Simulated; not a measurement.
# Yb4V4As4, r2SCAN +U: a self-consistent calculation at fixed positions

Program: an electronic-structure code (development build), plane waves with its own PAW datasets. The cell is a known structure type with other elements put in, at an estimated volume. It was generated, and needn't be a real material.

## Input

Lengths are in Å, energies in eV and positions fractional. Keys for the starting density, mixing and convergence are left out.

```yaml
crystal:
  lattice:
    - [1.95433557, 3.3850107, 0.0]
    - [-1.95433557, 3.3850107, 9.45658146]
    - [3.90867114, 0.0, 9.45658146]
  atoms:
    - { symbol: Yb, position: [0.0, 0.0, 0.0], spin: 1.0 }
    - { symbol: Yb, position: [0.5, 0.5, 0.5], spin: 1.0 }
    - { symbol: Yb, position: [0.25, 0.75, 0.75], spin: 1.0 }
    - { symbol: Yb, position: [0.75, 0.25, 0.25], spin: 1.0 }
    - { symbol: V, position: [0.125, 0.5417, 0.2083], spin: 2.0 }
    - { symbol: V, position: [0.625, 0.0417, 0.7083], spin: 2.0 }
    - { symbol: V, position: [0.37495, 0.95835, 0.29165], spin: 2.0 }
    - { symbol: V, position: [0.87495, 0.45835, 0.79165], spin: 2.0 }
    - { symbol: As, position: [0.375, 0.2917, 0.9583] }
    - { symbol: As, position: [0.875, 0.7917, 0.4583] }
    - { symbol: As, position: [0.12495, 0.20835, 0.54165] }
    - { symbol: As, position: [0.62495, 0.70835, 0.04165] }
kpoints:
  mp_grid: { grid: [5, 3, 3], shift: [0.0, 0.0, 0.0] }
magnetization:
  spin_polarized: true
scf:
  occupations: { method: gaussian, width: 0.0321 }
hamiltonian:
  pseudopotentials: { kind: paw }
  xc: r2scan
  hubbard:
    projectors: all-electron-ortho-atomic
    sites: [{ species: V, l: d, u: 7.54, j: 0.61 }]
basis:
  ecutwfc: 500
```

## Result

- Free energy: -86337.4308 eV per cell, -7194.7859 eV per atom (its zero depends on the PAW datasets)
- Energy extrapolated to zero smearing: -86337.4298 eV per cell
- Valence electrons: 208
- k-points at the start of the run: 23
- Spin: collinear

Electrons near each atom are the smooth valence density's integral over a sphere (radii in Å: Yb 1.40, V 1.40, As 1.40). The spheres may overlap, only waves up to 11 Å⁻¹ are summed, and the values aren't ionic charges. The spin moments are the program's own, from other spheres that don't overlap.

| Atom | Electrons | Spin moment, μB |
|---|---|---|
| Yb 1 | 22.01 | 0.11 |
| Yb 2 | 22.01 | 0.11 |
| Yb 3 | 22.01 | 0.11 |
| Yb 4 | 22.01 | 0.11 |
| V 5 | 12.65 | 2.54 |
| V 6 | 12.65 | 2.54 |
| V 7 | 12.65 | 2.54 |
| V 8 | 12.65 | 2.54 |
| As 9 | 14.71 | -0.09 |
| As 10 | 14.71 | -0.09 |
| As 11 | 14.71 | -0.09 |
| As 12 | 14.71 | -0.09 |

Long-wave Fourier components of the smooth valence density, as its integral over the cell times exp(-iG·r), in electrons:

| h k l | d, Å | Re | Im |
|---|---|---|---|
| 0 2 2 | 4.728 | -13.0 | 0.00 |
| 1 1 0 | 3.385 | 30.1 | -0.11 |
| 0 1 -1 | 3.385 | 30.1 | 0.01 |
| 1 0 1 | 3.385 | 30.1 | -0.12 |
| 1 2 1 | 3.187 | 6.03 | -0.08 |
| 1 0 -1 | 3.187 | -6.04 | 0.07 |
| 0 0 2 | 3.187 | 6.03 | 0.00 |
| 1 1 2 | 3.187 | -6.03 | 0.07 |
| 0 2 0 | 3.187 | -6.03 | 0.00 |
| 1 -1 0 | 3.187 | 6.04 | -0.07 |
| 1 3 2 | 2.752 | 97.4 | 0.09 |
| 1 -1 -2 | 2.752 | 97.4 | 0.09 |
| 0 1 3 | 2.752 | 97.5 | 0.01 |
| 1 2 3 | 2.752 | 97.4 | 0.10 |

This state isn't known to be the ground state.
